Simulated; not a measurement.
# C4B2N2, PBEsol: a self-consistent calculation at fixed positions

Program: an electronic-structure code (development build), plane waves with its own PAW datasets. The cell is strained, with displaced atoms. It was generated, and needn't be a real material.

## Input

Lengths are in Å, energies in eV and positions fractional. Keys for the starting density, mixing and convergence are left out.

```yaml
crystal:
  lattice:
    - [3.44417, 0.002139, -0.001477]
    - [0.002166, 3.494204, -0.003185]
    - [-0.001477, -0.003145, 3.442987]
  atoms:
    - { symbol: C, position: [0.498609, 0.260157, 0.243337] }
    - { symbol: C, position: [0.494977, 0.744315, 0.751544] }
    - { symbol: B, position: [0.007183, 0.764247, 0.249512] }
    - { symbol: B, position: [0.998686, 0.262439, 0.747275] }
    - { symbol: "N", position: [0.254523, 0.999878, 0.006105] }
    - { symbol: "N", position: [0.737904, 0.994761, 0.498806] }
    - { symbol: C, position: [0.754582, 0.504787, 0.000784] }
    - { symbol: C, position: [0.260687, 0.501023, 0.501108] }
kpoints:
  mp_grid: { grid: [5, 5, 5], shift: [0.0, 0.0, 0.0] }
magnetization:
  spin_polarized: false
scf:
  occupations: { method: fermi_dirac }
  lower_state_search: "off"
hamiltonian:
  pseudopotentials: { kind: paw }
  xc: pbesol
basis:
  ecutwfc: 420
```

## Result

- Free energy: -2049.7440 eV per cell, -256.2180 eV per atom (its zero depends on the PAW datasets)
- Energy extrapolated to zero smearing: -2049.7440 eV per cell
- Valence electrons: 32
- k-points at the start of the run: 63
- Spin: not polarised

Electrons near each atom are the smooth valence density's integral over a sphere (radii in Å: C 1.06, B 1.15, N 1.02). The spheres may overlap, only waves up to 11 Å⁻¹ are summed, and the values aren't ionic charges.

| Atom | Electrons |
|---|---|
| C 1 | 4.92 |
| C 2 | 4.95 |
| B 3 | 4.97 |
| B 4 | 4.76 |
| N 5 | 5.69 |
| N 6 | 5.62 |
| C 7 | 5.03 |
| C 8 | 5.09 |

Long-wave Fourier components of the smooth valence density, as the integral over the cell of the density times exp(-iG·r), in electrons:

| h k l | d, Å | Re | Im |
|---|---|---|---|
| 0 1 0 | 3.494 | 1.43 | 0.24 |
| 1 0 0 | 3.444 | -2.08 | -0.16 |
| 0 0 1 | 3.443 | 0.09 | -0.16 |
| 0 1 -1 | 2.455 | 1.32 | 0.19 |
| 1 1 0 | 2.454 | -0.10 | 0.00 |
| 1 -1 0 | 2.451 | -0.02 | -0.01 |
| 0 1 1 | 2.450 | -1.31 | -0.34 |
| 1 0 -1 | 2.436 | 0.30 | -1.54 |
| 1 0 1 | 2.434 | 0.14 | -1.54 |
| 1 1 -1 | 2.000 | -3.66 | -6.91 |
| 1 -1 1 | 1.998 | -3.86 | -7.26 |
| 1 1 1 | 1.997 | 3.64 | -7.09 |
| 1 -1 -1 | 1.996 | 3.76 | -6.94 |
| 0 2 0 | 1.747 | 2.73 | 0.23 |

This state isn't known to be the ground state.
